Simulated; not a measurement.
# K8H8, PBE: a self-consistent calculation at fixed positions

Program: an electronic-structure code (development build), plane waves with its own PAW datasets. The cell is a slab in vacuum. It was generated, and needn't be a real material.

## Input

Lengths are in Å, energies in eV and positions fractional. Keys for the starting density, mixing and convergence are left out.

```yaml
crystal:
  lattice:
    - [4.012012, 0.0, 0.0]
    - [1.994672, 3.425858, 0.0]
    - [0.0, 0.0, 35.735946]
  atoms:
    - { symbol: K, position: [0.237842, 0.220066, 0.073442] }
    - { symbol: K, position: [0.538166, 0.614349, 0.161146] }
    - { symbol: K, position: [0.900028, 0.939557, 0.267466] }
    - { symbol: K, position: [0.281909, 0.19241, 0.352587] }
    - { symbol: K, position: [0.642034, 0.542875, 0.441367] }
    - { symbol: K, position: [0.949635, 0.859547, 0.537095] }
    - { symbol: K, position: [0.31195, 0.175683, 0.629538] }
    - { symbol: K, position: [0.6749, 0.490749, 0.731508] }
    - { symbol: H, position: [0.526445, 0.624051, 0.023333] }
    - { symbol: H, position: [0.899838, 0.837288, 0.117897] }
    - { symbol: H, position: [0.262865, 0.220534, 0.205154] }
    - { symbol: H, position: [0.55224, 0.552988, 0.307806] }
    - { symbol: H, position: [0.986649, 0.899805, 0.398727] }
    - { symbol: H, position: [0.279063, 0.215204, 0.485748] }
    - { symbol: H, position: [0.614192, 0.540967, 0.580674] }
    - { symbol: H, position: [0.978147, 0.843625, 0.673946] }
kpoints:
  mp_grid: { grid: [5, 5, 1], shift: [0.0, 0.0, 0.0] }
magnetization:
  spin_polarized: false
scf:
  occupations: { method: fermi_dirac }
  lower_state_search: "off"
hamiltonian:
  pseudopotentials: { kind: paw }
  xc: pbe
basis:
  ecutwfc: 420
```

## Result

- Free energy: -12429.9593 eV per cell, -776.8725 eV per atom (its zero depends on the PAW datasets)
- Energy extrapolated to zero smearing: -12429.9052 eV per cell
- Valence electrons: 80
- k-points at the start of the run: 13
- Spin: not polarised

Electrons near each atom are the smooth valence density's integral over a sphere (radii in Å: K 1.40, H 0.66). The spheres may overlap, only waves up to 11 Å⁻¹ are summed, and the values aren't ionic charges.

| Atom | Electrons |
|---|---|
| K 1 | 7.83 |
| K 2 | 7.84 |
| K 3 | 7.83 |
| K 4 | 7.84 |
| K 5 | 7.84 |
| K 6 | 7.83 |
| K 7 | 7.83 |
| K 8 | 7.81 |
| H 9 | 0.52 |
| H 10 | 0.62 |
| H 11 | 0.59 |
| H 12 | 0.62 |
| H 13 | 0.61 |
| H 14 | 0.60 |
| H 15 | 0.61 |
| H 16 | 0.59 |

Long-wave Fourier components of the smooth valence density, as its integral over the cell times exp(-iG·r), in electrons:

| h k l | d, Å | Re | Im |
|---|---|---|---|
| 0 0 1 | 35.736 | -19.3 | -15.4 |
| 0 0 2 | 17.868 | -3.46 | -15.1 |
| 0 0 3 | 11.912 | 3.66 | -9.22 |
| 0 0 4 | 8.934 | -2.24 | -2.76 |
| 0 0 5 | 7.147 | -6.39 | 1.98 |
| 0 0 6 | 5.956 | -6.27 | -0.81 |
| 0 0 7 | 5.105 | 2.26 | -6.31 |
| 0 0 8 | 4.467 | 1.17 | -3.26 |
| 0 0 9 | 3.971 | -9.31 | 8.30 |
| 0 0 10 | 3.574 | -22.1 | -2.27 |
| 1 0 0 | 3.467 | -4.51 | -0.61 |
| 1 1 0 | 3.457 | -2.31 | -7.17 |
| 1 0 1 | 3.451 | -5.95 | -4.03 |
| 1 0 -1 | 3.451 | 0.35 | -3.45 |

This state isn't known to be the ground state.
